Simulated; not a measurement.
# Co4N2, PBE: a self-consistent calculation at fixed positions

Program: an electronic-structure code (development build), plane waves with its own PAW datasets. The cell is strained, with displaced atoms. It was generated, and needn't be a real material.

## Input

Lengths are in Å, energies in eV and positions fractional. Keys for the starting density, mixing and convergence are left out.

```yaml
crystal:
  lattice:
    - [2.888212, -0.009536, -0.023989]
    - [-0.015391, 4.552392, -0.02273]
    - [-0.036522, -0.021441, 4.263299]
  atoms:
    - { symbol: Co, position: [0.014674, 0.321537, 0.253732], spin: 3, spin_axis: [-0.55145, -0.46718, 0.69112] }
    - { symbol: Co, position: [0.482444, 0.157562, 0.753967], spin: 3, spin_axis: [-0.77483, -0.21587, 0.59418] }
    - { symbol: Co, position: [0.98749, 0.681027, 0.745596], spin: 3, spin_axis: [0.84744, 0.43292, -0.3073] }
    - { symbol: Co, position: [0.480508, 0.823933, 0.246171], spin: 3, spin_axis: [0.19793, 0.24603, 0.94884] }
    - { symbol: "N", position: [0.991392, 0.001139, 0.004466] }
    - { symbol: "N", position: [0.486825, 0.488298, 0.495244] }
kpoints:
  mp_grid: { grid: [6, 4, 4], shift: [0.0, 0.0, 0.0] }
magnetization:
  noncollinear: true
  spin_orbit: false
scf:
  occupations: { method: fermi_dirac, width: 0.0124 }
hamiltonian:
  pseudopotentials: { kind: paw }
  xc: pbe
basis:
  ecutwfc: 420
```

## Result

- Free energy: -21271.8786 eV per cell, -3545.3131 eV per atom (its zero depends on the PAW datasets)
- Energy extrapolated to zero smearing: -21271.8772 eV per cell
- Valence electrons: 78
- k-points at the start of the run: 96
- Spin: spinor wavefunctions
- Total spin moment of the cell: about (0.1, 0.0, 0.0) μB

Electrons near each atom are the smooth valence density's integral over a sphere (radii in Å: Co 1.39, N 1.02). The spheres may overlap, only waves up to 11 Å⁻¹ are summed, and the values aren't ionic charges. The spin moments are the program's own, under a smooth weight round each atom that overlaps its neighbours', so an atom can show some of a neighbour's spin and they needn't add up to the total.

| Atom | Electrons | Spin moment (x, y, z), μB |
|---|---|---|
| Co 1 | 17.61 | 0.01, 0.00, 0.00 |
| Co 2 | 17.46 | 0.02, 0.01, 0.01 |
| Co 3 | 17.40 | 0.01, 0.01, 0.01 |
| Co 4 | 17.44 | 0.01, 0.01, 0.00 |
| N 5 | 5.19 | 0.00, 0.00, 0.00 |
| N 6 | 5.08 | 0.00, 0.00, 0.00 |

Long-wave Fourier components of the smooth valence density, as its integral over the cell times exp(-iG·r), in electrons:

| h k l | d, Å | Re | Im |
|---|---|---|---|
| 0 1 0 | 4.552 | 2.11 | 0.63 |
| 0 0 1 | 4.263 | -0.03 | -0.23 |
| 0 1 -1 | 3.127 | 8.27 | -1.31 |
| 0 1 1 | 3.096 | 6.18 | 1.67 |
| 1 0 0 | 2.888 | 0.07 | -3.15 |
| 1 -1 0 | 2.446 | -13.6 | -0.47 |
| 1 1 0 | 2.431 | -16.6 | -1.19 |
| 1 0 -1 | 2.410 | 6.27 | 0.31 |
| 1 0 1 | 2.372 | 2.12 | 0.29 |
| 0 2 0 | 2.276 | -19.1 | -0.68 |
| 0 0 2 | 2.131 | -35.8 | -0.05 |
| 1 1 -1 | 2.130 | 34.8 | 2.60 |
| 1 -1 -1 | 2.130 | -36.4 | -0.77 |
| 1 -1 1 | 2.114 | 36.0 | 1.03 |

This state isn't known to be the ground state.
